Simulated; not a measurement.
# Sb2YbMg2C4K2Cu2, a composed functional: a self-consistent calculation at fixed positions

Program: an electronic-structure code (development build), plane waves with its own PAW datasets. The cell is a stack of two films. It was generated, and needn't be a real material.

## Input

Lengths are in Å, energies in eV and positions fractional. Keys for the starting density, mixing and convergence are left out.

```yaml
crystal:
  lattice:
    - [4.696887, -0.042536, -0.013591]
    - [0.0674, -8.011638, -0.019207]
    - [-0.027042, 0.024118, 9.809131]
  atoms:
    - { symbol: Sb, position: [0.759038, 0.676413, 0.20377] }
    - { symbol: Sb, position: [0.251128, 0.17981, 0.340922] }
    - { symbol: Yb, position: [0.261992, 0.432646, 0.066626] }
    - { symbol: Mg, position: [0.766435, 0.06326, 0.206718] }
    - { symbol: Mg, position: [0.250659, 0.797046, 0.345967] }
    - { symbol: C, position: [0.839271, 0.537946, 0.555646] }
    - { symbol: C, position: [0.217722, 0.035207, 0.876948] }
    - { symbol: C, position: [0.592066, 0.545892, 0.543971] }
    - { symbol: C, position: [0.201011, 0.03901, 0.744734] }
    - { symbol: K, position: [0.703153, 0.298837, 0.809667] }
    - { symbol: K, position: [0.724961, 0.788101, 0.811891] }
    - { symbol: Cu, position: [0.182641, 0.04827, 0.536003] }
    - { symbol: Cu, position: [0.205844, 0.54356, 0.539794] }
kpoints:
  mp_grid: { grid: [4, 3, 2], shift: [0.5, 0.5, 0.0] }
magnetization:
  spin_polarized: false
scf:
  occupations: { method: fermi_dirac, width: 0.0537 }
  lower_state_search: standard
hamiltonian:
  pseudopotentials: { kind: paw }
  xc: { exchange: r2scan, correlation: pbesol }
basis:
  ecutwfc: 500
```

## Result

- Free energy: -48059.9795 eV per cell, -3696.9215 eV per atom (its zero depends on the PAW datasets)
- Energy extrapolated to zero smearing: -48059.9773 eV per cell
- Valence electrons: 146
- k-points at the start of the run: 12
- Spin: not polarised

Electrons near each atom are the smooth valence density's integral over a sphere (radii in Å: Sb 1.40, Yb 1.40, Mg 1.40, C 1.06, K 1.40, Cu 1.40). The spheres may overlap, only waves up to 11 Å⁻¹ are summed, and the values aren't ionic charges.

| Atom | Electrons |
|---|---|
| Sb 1 | 13.13 |
| Sb 2 | 13.31 |
| Yb 3 | 21.93 |
| Mg 4 | 8.74 |
| Mg 5 | 8.73 |
| C 6 | 4.68 |
| C 7 | 4.00 |
| C 8 | 4.57 |
| C 9 | 4.10 |
| K 10 | 7.82 |
| K 11 | 7.81 |
| Cu 12 | 18.67 |
| Cu 13 | 19.26 |

Long-wave Fourier components of the smooth valence density, as its integral over the cell times exp(-iG·r), in electrons:

| h k l | d, Å | Re | Im |
|---|---|---|---|
| 0 0 1 | 9.809 | -20.1 | -18.9 |
| 0 1 0 | 8.011 | -9.84 | -4.04 |
| 0 1 -1 | 6.219 | -14.7 | -7.36 |
| 0 1 1 | 6.190 | -10.5 | -3.55 |
| 0 0 2 | 4.904 | 10.6 | -14.3 |
| 1 0 0 | 4.696 | 9.14 | -40.1 |
| 1 0 -1 | 4.245 | -5.42 | 26.2 |
| 1 0 1 | 4.227 | -17.4 | 27.1 |
| 0 1 -2 | 4.192 | -25.6 | -33.5 |
| 0 1 2 | 4.174 | -22.1 | 17.7 |
| 1 1 0 | 4.083 | -13.6 | 3.01 |
| 1 -1 0 | 4.021 | 26.4 | 2.75 |
| 0 2 0 | 4.005 | 25.2 | -21.4 |
| 1 1 -1 | 3.779 | -17.8 | 11.5 |

This state isn't known to be the ground state.
